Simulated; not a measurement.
# Ru4Ge4Lu4, PBE: a self-consistent calculation at fixed positions

Program: an electronic-structure code (development build), plane waves with its own PAW datasets. The cell is a slab in vacuum. It was generated, and needn't be a real material.

## Input

Lengths are in Å, energies in eV and positions fractional. Keys for the starting density, mixing and convergence are left out.

```yaml
crystal:
  lattice:
    - [4.183144, 0.0, 0.0]
    - [0.044845, -6.830121, 0.0]
    - [0.0, 0.0, 20.106452]
  atoms:
    - { symbol: Ru, position: [0.233592, 0.156504, 0.147411] }
    - { symbol: Ru, position: [0.711721, 0.330869, 0.329115] }
    - { symbol: Ru, position: [0.258262, 0.62846, 0.274158] }
    - { symbol: Ru, position: [0.742529, 0.873189, 0.104557] }
    - { symbol: Ge, position: [0.224299, 0.783056, 0.162473] }
    - { symbol: Ge, position: [0.71322, 0.698449, 0.346616] }
    - { symbol: Ge, position: [0.204044, 0.27416, 0.259438] }
    - { symbol: Ge, position: [0.758453, 0.208158, 0.08366] }
    - { symbol: Lu, position: [0.199189, 0.483692, 0.052699] }
    - { symbol: Lu, position: [0.712431, 4.3e-05, 0.231527] }
    - { symbol: Lu, position: [0.28546, 0.975422, 0.017459] }
    - { symbol: Lu, position: [0.751536, 0.498626, 0.190547] }
kpoints:
  mp_grid: { grid: [4, 3, 1], shift: [0.0, 0.5, 0.0] }
magnetization:
  spin_polarized: false
scf:
  occupations: { method: fermi_dirac }
  lower_state_search: "off"
hamiltonian:
  pseudopotentials: { kind: paw }
  xc: pbe
basis:
  ecutwfc: 420
```

## Result

- Free energy: -99625.0363 eV per cell, -8302.0864 eV per atom (its zero depends on the PAW datasets)
- Energy extrapolated to zero smearing: -99624.8855 eV per cell
- Valence electrons: 220
- k-points at the start of the run: 7
- Spin: not polarised

Electrons near each atom are the smooth valence density's integral over a sphere (radii in Å: Ru 1.40, Ge 1.40, Lu 1.40). The spheres may overlap, only waves up to 11 Å⁻¹ are summed, and the values aren't ionic charges.

| Atom | Electrons |
|---|---|
| Ru 1 | 15.50 |
| Ru 2 | 15.04 |
| Ru 3 | 15.25 |
| Ru 4 | 15.47 |
| Ge 5 | 13.44 |
| Ge 6 | 12.84 |
| Ge 7 | 13.42 |
| Ge 8 | 13.51 |
| Lu 9 | 22.83 |
| Lu 10 | 23.05 |
| Lu 11 | 22.92 |
| Lu 12 | 23.02 |

Long-wave Fourier components of the smooth valence density, as its integral over the cell times exp(-iG·r), in electrons:

| h k l | d, Å | Re | Im |
|---|---|---|---|
| 0 0 1 | 20.107 | 82.4 | -154 |
| 0 0 2 | 10.053 | -39.4 | -63.4 |
| 0 1 0 | 6.830 | 0.84 | -3.25 |
| 0 0 3 | 6.702 | 8.92 | -3.93 |
| 0 1 1 | 6.467 | 16.6 | 4.40 |
| 0 1 -1 | 6.467 | 22.1 | -12.0 |
| 0 1 2 | 5.650 | 11.1 | -14.5 |
| 0 1 -2 | 5.650 | 19.8 | 16.7 |
| 0 0 4 | 5.027 | 17.5 | -29.5 |
| 0 1 3 | 4.784 | -6.50 | -3.69 |
| 0 1 -3 | 4.784 | -7.32 | 1.09 |
| 1 0 0 | 4.183 | -2.42 | 1.26 |
| 1 0 1 | 4.095 | 25.5 | -27.8 |
| 1 0 -1 | 4.095 | -14.4 | -32.8 |

This state isn't known to be the ground state.
